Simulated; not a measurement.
# HCl6Rb2, BLYP: a self-consistent calculation at fixed positions

Program: an electronic-structure code (development build), plane waves with its own PAW datasets. The cell is a known structure type with other elements put in, at an estimated volume. It was generated, and needn't be a real material.

## Input

Lengths are in Å, energies in eV and positions fractional. Keys for the starting density, mixing and convergence are left out.

```yaml
crystal:
  lattice:
    - [3.500953, 6.063824, 0.0]
    - [-3.500953, 6.063824, 0.0]
    - [0.0, 0.0, 5.512281]
  atoms:
    - { symbol: H, position: [0.0, 0.0, 0.0] }
    - { symbol: Cl, position: [0.3151, 0.8425, 0.2231] }
    - { symbol: Cl, position: [0.8424, 0.3151, 0.2231] }
    - { symbol: Cl, position: [0.8425, 0.8424, 0.2231] }
    - { symbol: Cl, position: [0.1576, 0.1575, 0.7769] }
    - { symbol: Cl, position: [0.1575, 0.6849, 0.7769] }
    - { symbol: Cl, position: [0.6849, 0.1576, 0.7769] }
    - { symbol: Rb, position: [0.3333, 0.3334, 0.2971] }
    - { symbol: Rb, position: [0.6667, 0.6666, 0.7029] }
kpoints:
  mp_grid: { grid: [3, 3, 3], shift: [0.0, 0.0, 0.0] }
magnetization:
  spin_polarized: false
scf:
  occupations: { method: gaussian, width: 0.0342 }
  lower_state_search: "off"
hamiltonian:
  pseudopotentials: { kind: paw }
  xc: blyp
basis:
  ecutwfc: 420
```

## Result

- Free energy: -13086.5031 eV per cell, -1454.0559 eV per atom (its zero depends on the PAW datasets)
- Energy extrapolated to zero smearing: -13086.4996 eV per cell
- Valence electrons: 61
- k-points at the start of the run: 10
- Spin: not polarised

Electrons near each atom are the smooth valence density's integral over a sphere (radii in Å: H 0.66, Cl 1.28, Rb 1.40). The spheres may overlap, only waves up to 11 Å⁻¹ are summed, and the values aren't ionic charges.

| Atom | Electrons |
|---|---|
| H 1 | 0.34 |
| Cl 2 | 6.02 |
| Cl 3 | 6.02 |
| Cl 4 | 6.02 |
| Cl 5 | 6.02 |
| Cl 6 | 6.02 |
| Cl 7 | 6.02 |
| Rb 8 | 7.44 |
| Rb 9 | 7.44 |

Long-wave Fourier components of the smooth valence density, as its integral over the cell times exp(-iG·r), in electrons:

| h k l | d, Å | Re | Im |
|---|---|---|---|
| 0 1 0 | 6.064 | 1.99 | 0.00 |
| 1 0 0 | 6.064 | 2.00 | 0.00 |
| 1 1 0 | 6.064 | 2.00 | 0.00 |
| 0 0 1 | 5.512 | 2.54 | 0.00 |
| 0 1 1 | 4.079 | 1.18 | 0.00 |
| 0 1 -1 | 4.079 | 5.50 | 0.00 |
| 1 0 1 | 4.079 | 1.18 | 0.00 |
| 1 0 -1 | 4.079 | 5.50 | 0.00 |
| 1 1 1 | 4.079 | 5.50 | 0.00 |
| 1 1 -1 | 4.079 | 1.18 | 0.00 |
| 1 2 0 | 3.501 | 2.31 | -0.01 |
| 1 -1 0 | 3.501 | 2.31 | -0.01 |
| 2 1 0 | 3.501 | 2.31 | 0.01 |
| 0 2 0 | 3.032 | -14.2 | 0.00 |

This state isn't known to be the ground state.
